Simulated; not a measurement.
# Fe2C2O6, PBE +U: a self-consistent calculation at fixed positions

Program: an electronic-structure code (development build), plane waves with its own PAW datasets. The cell matches entry 2104757 of the Crystallography Open Database, at 0.993 times its volume per atom.

## Input

Lengths are in Å, energies in eV and positions fractional. Keys for the starting density, mixing and convergence are left out.

```yaml
crystal:
  lattice:
    - [2.33745247, 1.34952127, 5.11499962]
    - [-2.33745247, 1.34952127, 5.11499962]
    - [0.0, -2.69905251, 5.11499962]
  symmetry: { detect: false, time_reversal: true }
  atoms:
    - { symbol: Fe, position: [0.0, 0.0, 0.0], spin: 4.0 }
    - { symbol: Fe, position: [0.5, 0.5, 0.5], spin: -4.0 }
    - { symbol: C, position: [0.25, 0.25, 0.25] }
    - { symbol: C, position: [0.75, 0.75, 0.75] }
    - { symbol: O, position: [0.52427, 0.97573, 0.25] }
    - { symbol: O, position: [0.25, 0.52427, 0.97573] }
    - { symbol: O, position: [0.97573, 0.25, 0.52427] }
    - { symbol: O, position: [0.47573, 0.02427, 0.75] }
    - { symbol: O, position: [0.75, 0.47573, 0.02427] }
    - { symbol: O, position: [0.02427, 0.75, 0.47573] }
kpoints:
  mp_grid: { grid: [5, 5, 5], shift: [0.5, 0.5, 0.5] }
magnetization:
  spin_polarized: true
scf:
  occupations: { method: cold, width: 0.1989 }
  lower_state_search: standard
hamiltonian:
  pseudopotentials: { kind: paw }
  xc: pbe
  hubbard:
    projectors: all-electron-ortho-atomic
    sites: [{ species: Fe, l: d, u_eff: 1.67 }]
basis:
  ecutwfc: 420
```

## Result

- Free energy: -12863.7116 eV per cell, -1286.3712 eV per atom (its zero depends on the PAW datasets)
- Energy extrapolated to zero smearing: -12863.7116 eV per cell
- Valence electrons: 76
- k-points at the start of the run: 63
- Spin: collinear
- Total spin moment of the cell: about 0.0 μB

Electrons near each atom are the smooth valence density's integral over a sphere (radii in Å: Fe 1.40, C 1.06, O 0.95). The spheres may overlap, only waves up to 11 Å⁻¹ are summed, and the values aren't ionic charges. The spin moments are the program's own, from other spheres that don't overlap.

| Atom | Electrons | Spin moment, μB |
|---|---|---|
| Fe 1 | 15.31 | 3.42 |
| Fe 2 | 15.31 | -3.42 |
| C 3 | 6.01 | 0.00 |
| C 4 | 6.01 | 0.00 |
| O 5 | 5.99 | 0.00 |
| O 6 | 5.99 | 0.00 |
| O 7 | 5.99 | 0.00 |
| O 8 | 5.99 | 0.00 |
| O 9 | 5.99 | 0.00 |
| O 10 | 5.99 | 0.00 |

Long-wave Fourier components of the smooth valence density, as its integral over the cell times exp(-iG·r), in electrons:

| h k l | d, Å | Re | Im |
|---|---|---|---|
| 1 0 0 | 3.915 | 0.03 | 0.00 |
| 0 1 0 | 3.915 | -0.03 | 0.00 |
| 1 0 1 | 3.581 | 13.1 | 0.00 |
| 0 1 1 | 3.581 | 13.1 | 0.00 |
| 1 1 0 | 3.581 | 13.0 | 0.00 |
| 2 1 1 | 2.785 | 31.3 | 0.00 |
| 1 2 1 | 2.785 | 31.3 | 0.00 |
| 1 1 2 | 2.785 | 31.3 | 0.00 |
| 2 2 2 | 2.558 | -6.53 | 0.00 |
| 2 1 2 | 2.446 | 0.17 | 0.00 |
| 1 2 2 | 2.446 | -0.17 | 0.00 |
| 1 -1 0 | 2.337 | 12.9 | 0.00 |
| 1 0 -1 | 2.337 | 12.8 | 0.00 |
| 0 1 -1 | 2.337 | 12.8 | 0.00 |

This state isn't known to be the ground state.
